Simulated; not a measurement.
# Au4Ta4B8, r2SCAN: a self-consistent calculation at fixed positions

Program: an electronic-structure code (development build), plane waves with its own PAW datasets. The cell is a known structure type with other elements put in, at an estimated volume. It was generated, and needn't be a real material.

## Input

Lengths are in Å, energies in eV and positions fractional. Keys for the starting density, mixing and convergence are left out.

```yaml
crystal:
  lattice:
    - [6.489179, 0.0, 0.0]
    - [0.0, 3.334284, 0.0]
    - [0.0, 0.0, 8.777202]
  atoms:
    - { symbol: Au, position: [0.008, 0.25, 0.618] }
    - { symbol: Au, position: [0.492, 0.75, 0.118] }
    - { symbol: Au, position: [0.508, 0.25, 0.882] }
    - { symbol: Au, position: [0.992, 0.75, 0.382] }
    - { symbol: Ta, position: [0.135, 0.25, 0.13] }
    - { symbol: Ta, position: [0.365, 0.75, 0.63] }
    - { symbol: Ta, position: [0.635, 0.25, 0.37] }
    - { symbol: Ta, position: [0.865, 0.75, 0.87] }
    - { symbol: B, position: [0.175, 0.25, 0.84] }
    - { symbol: B, position: [0.325, 0.75, 0.34] }
    - { symbol: B, position: [0.675, 0.25, 0.66] }
    - { symbol: B, position: [0.825, 0.75, 0.16] }
    - { symbol: B, position: [0.242, 0.25, 0.404] }
    - { symbol: B, position: [0.258, 0.75, 0.904] }
    - { symbol: B, position: [0.742, 0.25, 0.096] }
    - { symbol: B, position: [0.758, 0.75, 0.596] }
kpoints:
  mp_grid: { grid: [3, 5, 2], shift: [0.0, 0.0, 0.5] }
magnetization:
  spin_polarized: false
scf:
  occupations: { method: cold, width: 0.2393 }
  lower_state_search: "off"
hamiltonian:
  pseudopotentials: { kind: paw }
  xc: r2scan
basis:
  ecutwfc: 500
```

## Result

- Free energy: -93682.0963 eV per cell, -5855.1310 eV per atom (its zero depends on the PAW datasets)
- Energy extrapolated to zero smearing: -93682.0981 eV per cell
- Valence electrons: 152
- k-points at the start of the run: 6
- Spin: not polarised

Electrons near each atom are the smooth valence density's integral over a sphere (radii in Å: Au 1.40, Ta 1.40, B 1.15). The spheres may overlap, only waves up to 11 Å⁻¹ are summed, and the values aren't ionic charges.

| Atom | Electrons |
|---|---|
| Au 1 | 18.43 |
| Au 2 | 18.43 |
| Au 3 | 18.43 |
| Au 4 | 18.43 |
| Ta 5 | 11.07 |
| Ta 6 | 11.07 |
| Ta 7 | 11.07 |
| Ta 8 | 11.07 |
| B 9 | 3.08 |
| B 10 | 3.08 |
| B 11 | 3.08 |
| B 12 | 3.08 |
| B 13 | 3.04 |
| B 14 | 3.04 |
| B 15 | 3.04 |
| B 16 | 3.04 |

Long-wave Fourier components of the smooth valence density, as its integral over the cell times exp(-iG·r), in electrons:

| h k l | d, Å | Re | Im |
|---|---|---|---|
| 1 0 1 | 5.218 | -26.8 | 0.00 |
| 1 0 -1 | 5.218 | -26.8 | 0.00 |
| 0 0 2 | 4.389 | 2.36 | 0.00 |
| 1 0 2 | 3.635 | -14.3 | 0.00 |
| 1 0 -2 | 3.635 | 14.3 | 0.00 |
| 2 0 0 | 3.245 | 36.4 | 0.00 |
| 0 1 1 | 3.117 | 14.4 | 0.00 |
| 0 1 -1 | 3.117 | -14.4 | 0.00 |
| 2 0 1 | 3.043 | -12.4 | 0.00 |
| 2 0 -1 | 3.043 | 12.4 | 0.00 |
| 1 1 1 | 2.810 | -8.88 | 0.00 |
| 1 1 -1 | 2.810 | -8.88 | 0.00 |
| 1 -1 1 | 2.810 | 8.88 | 0.00 |
| 1 -1 -1 | 2.810 | 8.88 | 0.00 |

This state isn't known to be the ground state.
